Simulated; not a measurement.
# Ta2Se4Cs4, r2SCAN: a self-consistent calculation at fixed positions

Program: an electronic-structure code (development build), plane waves with its own PAW datasets. The cell is a known structure type with other elements put in, at an estimated volume. It was generated, and needn't be a real material.

## Input

Lengths are in Å, energies in eV and positions fractional. Keys for the starting density, mixing and convergence are left out.

```yaml
crystal:
  lattice:
    - [0.0, 0.0, 6.625267]
    - [7.838969, 0.0, 0.0]
    - [3.919485, 7.117462, -3.312633]
  atoms:
    - { symbol: Ta, position: [0.25, 0.0, 0.0] }
    - { symbol: Ta, position: [0.75, 0.0, 0.0] }
    - { symbol: Se, position: [0.9047, 0.2732, 0.8094] }
    - { symbol: Se, position: [0.0953, 0.7268, 0.1906] }
    - { symbol: Se, position: [0.5953, 0.0826, 0.1906] }
    - { symbol: Se, position: [0.4047, 0.9174, 0.8094] }
    - { symbol: Cs, position: [0.1504, 0.1924, 0.3008] }
    - { symbol: Cs, position: [0.8496, 0.8076, 0.6992] }
    - { symbol: Cs, position: [0.3496, 0.4932, 0.6992] }
    - { symbol: Cs, position: [0.6504, 0.5068, 0.3008] }
kpoints:
  mp_grid: { grid: [3, 3, 3], shift: [0.0, 0.0, 0.0] }
magnetization:
  spin_polarized: false
scf:
  occupations: { method: fermi_dirac }
  lower_state_search: "off"
hamiltonian:
  pseudopotentials: { kind: paw }
  xc: r2scan
basis:
  ecutwfc: 500
```

## Result

- Free energy: -64552.9623 eV per cell, -6455.2962 eV per atom (its zero depends on the PAW datasets)
- Energy extrapolated to zero smearing: -64552.8352 eV per cell
- Valence electrons: 126
- k-points at the start of the run: 8
- Spin: not polarised

Electrons near each atom are the smooth valence density's integral over a sphere (radii in Å: Ta 1.40, Se 1.40, Cs 1.40). The spheres may overlap, only waves up to 11 Å⁻¹ are summed, and the values aren't ionic charges.

| Atom | Electrons |
|---|---|
| Ta 1 | 11.24 |
| Ta 2 | 11.24 |
| Se 3 | 15.19 |
| Se 4 | 15.19 |
| Se 5 | 15.19 |
| Se 6 | 15.19 |
| Cs 7 | 6.70 |
| Cs 8 | 6.70 |
| Cs 9 | 6.70 |
| Cs 10 | 6.70 |

Long-wave Fourier components of the smooth valence density, as its integral over the cell times exp(-iG·r), in electrons:

| h k l | d, Å | Re | Im |
|---|---|---|---|
| 0 0 1 | 7.117 | 35.6 | 0.00 |
| 0 1 1 | 6.867 | 34.9 | 0.00 |
| 0 1 0 | 6.867 | 34.9 | 0.00 |
| 1 1 1 | 4.124 | 28.1 | 0.00 |
| 1 -1 -2 | 4.124 | 28.1 | 0.00 |
| 1 1 -1 | 4.124 | -28.1 | 0.00 |
| 1 -1 0 | 4.124 | -28.1 | 0.00 |
| 0 1 2 | 4.059 | 22.1 | 0.00 |
| 0 1 -1 | 4.059 | 22.1 | 0.00 |
| 0 2 1 | 3.920 | -21.6 | 0.00 |
| 0 0 2 | 3.559 | -32.8 | 0.00 |
| 0 2 2 | 3.433 | 6.11 | 0.00 |
| 0 2 0 | 3.433 | 6.11 | 0.00 |
| 2 0 -1 | 3.313 | 46.1 | 0.00 |

This state isn't known to be the ground state.
